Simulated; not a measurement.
# Ca2Pd6O8, PBE: a self-consistent calculation at fixed positions

Program: an electronic-structure code (development build), plane waves with its own PAW datasets. The cell matches entry 1008075 of the Crystallography Open Database, at 0.998 times its volume per atom.

## Input

Lengths are in Å, energies in eV and positions fractional. Keys for the starting density, mixing and convergence are left out.

```yaml
crystal:
  lattice:
    - [5.742676, 0.0, 0.0]
    - [0.0, 5.742676, 0.0]
    - [0.0, 0.0, 5.742676]
  atoms:
    - { symbol: Ca, position: [0.0, 0.0, 0.0] }
    - { symbol: Ca, position: [0.5, 0.5, 0.5] }
    - { symbol: Pd, position: [0.25, 0.0, 0.5] }
    - { symbol: Pd, position: [0.5, 0.75, 0.0] }
    - { symbol: Pd, position: [0.75, 0.0, 0.5] }
    - { symbol: Pd, position: [0.5, 0.25, 0.0] }
    - { symbol: Pd, position: [0.0, 0.5, 0.75] }
    - { symbol: Pd, position: [0.0, 0.5, 0.25] }
    - { symbol: O, position: [0.25, 0.25, 0.25] }
    - { symbol: O, position: [0.25, 0.75, 0.75] }
    - { symbol: O, position: [0.75, 0.75, 0.25] }
    - { symbol: O, position: [0.75, 0.25, 0.75] }
    - { symbol: O, position: [0.75, 0.75, 0.75] }
    - { symbol: O, position: [0.75, 0.25, 0.25] }
    - { symbol: O, position: [0.25, 0.25, 0.75] }
    - { symbol: O, position: [0.25, 0.75, 0.25] }
kpoints:
  mp_grid: { grid: [3, 3, 3], shift: [0.5, 0.5, 0.5] }
magnetization:
  spin_polarized: false
scf:
  occupations: { method: fermi_dirac }
  lower_state_search: "off"
hamiltonian:
  pseudopotentials: { kind: paw }
  xc: pbe
basis:
  ecutwfc: 420
```

## Result

- Free energy: -50009.0420 eV per cell, -3125.5651 eV per atom (its zero depends on the PAW datasets)
- Energy extrapolated to zero smearing: -50008.9879 eV per cell
- Valence electrons: 176
- k-points at the start of the run: 4
- Spin: not polarised

Electrons near each atom are the smooth valence density's integral over a sphere (radii in Å: Ca 1.40, Pd 1.40, O 0.95). The spheres may overlap, only waves up to 11 Å⁻¹ are summed, and the values aren't ionic charges.

| Atom | Electrons |
|---|---|
| Ca 1 | 8.57 |
| Ca 2 | 8.57 |
| Pd 3 | 17.61 |
| Pd 4 | 17.61 |
| Pd 5 | 17.61 |
| Pd 6 | 17.61 |
| Pd 7 | 17.61 |
| Pd 8 | 17.61 |
| O 9 | 5.68 |
| O 10 | 5.68 |
| O 11 | 5.68 |
| O 12 | 5.68 |
| O 13 | 5.68 |
| O 14 | 5.68 |
| O 15 | 5.68 |
| O 16 | 5.68 |

Long-wave Fourier components of the smooth valence density, as its integral over the cell times exp(-iG·r), in electrons:

| h k l | d, Å | Re | Im |
|---|---|---|---|
| 0 1 1 | 4.061 | -13.9 | 0.00 |
| 0 1 -1 | 4.061 | -13.9 | 0.00 |
| 1 0 1 | 4.061 | -13.9 | 0.00 |
| 1 0 -1 | 4.061 | -13.9 | 0.00 |
| 1 1 0 | 4.061 | -13.9 | 0.00 |
| 1 -1 0 | 4.061 | -13.9 | 0.00 |
| 0 0 2 | 2.871 | -0.75 | 0.00 |
| 0 2 0 | 2.871 | -0.75 | 0.00 |
| 2 0 0 | 2.871 | -0.75 | 0.00 |
| 0 1 2 | 2.568 | 40.3 | 0.00 |
| 0 1 -2 | 2.568 | 40.3 | 0.00 |
| 0 2 1 | 2.568 | -40.3 | 0.00 |
| 0 2 -1 | 2.568 | -40.3 | 0.00 |
| 1 0 2 | 2.568 | -40.3 | 0.00 |

This state isn't known to be the ground state.
